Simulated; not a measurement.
# LuSnRu4, PBE: a self-consistent calculation at fixed positions

Program: an electronic-structure code (development build), plane waves with its own PAW datasets. The cell is a known structure type with other elements put in, then strained and with its atoms displaced. It was generated, and needn't be a real material.

## Input

Lengths are in Å, energies in eV and positions fractional. Keys for the starting density, mixing and convergence are left out.

```yaml
crystal:
  lattice:
    - [-0.077913, 3.469337, 3.663094]
    - [3.670073, -0.042902, 3.628084]
    - [3.67689, 3.441144, -0.04972]
  atoms:
    - { symbol: Lu, position: [0.986829, 0.992626, 0.021474] }
    - { symbol: Sn, position: [0.259144, 0.243326, 0.242423] }
    - { symbol: Ru, position: [0.627383, 0.622945, 0.634265] }
    - { symbol: Ru, position: [0.095066, 0.605378, 0.668343] }
    - { symbol: Ru, position: [0.524064, 0.633021, 0.198455] }
    - { symbol: Ru, position: [0.574748, 0.148381, 0.63231] }
kpoints:
  mp_grid: { grid: [4, 4, 4], shift: [0.5, 0.0, 0.0] }
magnetization:
  spin_polarized: false
scf:
  occupations: { method: fermi_dirac }
  lower_state_search: "off"
hamiltonian:
  pseudopotentials: { kind: paw }
  xc: pbe
basis:
  ecutwfc: 420
```

## Result

- Free energy: -44270.6240 eV per cell, -7378.4373 eV per atom (its zero depends on the PAW datasets)
- Energy extrapolated to zero smearing: -44270.5285 eV per cell
- Valence electrons: 103
- k-points at the start of the run: 32
- Spin: not polarised

Electrons near each atom are the smooth valence density's integral over a sphere (radii in Å: Lu 1.40, Sn 1.40, Ru 1.40). The spheres may overlap, only waves up to 11 Å⁻¹ are summed, and the values aren't ionic charges.

| Atom | Electrons |
|---|---|
| Lu 1 | 23.18 |
| Sn 2 | 12.43 |
| Ru 3 | 15.56 |
| Ru 4 | 15.63 |
| Ru 5 | 15.70 |
| Ru 6 | 15.62 |

Long-wave Fourier components of the smooth valence density, as its integral over the cell times exp(-iG·r), in electrons:

| h k l | d, Å | Re | Im |
|---|---|---|---|
| 1 0 0 | 4.227 | -1.82 | 0.64 |
| 0 0 1 | 4.183 | 2.09 | 4.22 |
| 0 1 0 | 4.177 | 1.36 | 5.95 |
| 1 1 1 | 4.110 | 5.72 | -9.89 |
| 0 1 1 | 3.711 | 15.2 | -4.09 |
| 1 1 0 | 3.670 | 10.3 | 3.77 |
| 1 0 1 | 3.476 | 10.6 | -0.67 |
| 1 0 -1 | 2.640 | 27.6 | -5.37 |
| 1 2 1 | 2.580 | 22.4 | 3.72 |
| 1 -1 0 | 2.563 | 21.4 | 0.60 |
| 0 1 -1 | 2.529 | 22.0 | 3.97 |
| 2 1 1 | 2.518 | 19.3 | 8.75 |
| 1 1 2 | 2.512 | 22.2 | 0.86 |
| 1 -1 -1 | 2.248 | 12.4 | 22.7 |

This state isn't known to be the ground state.
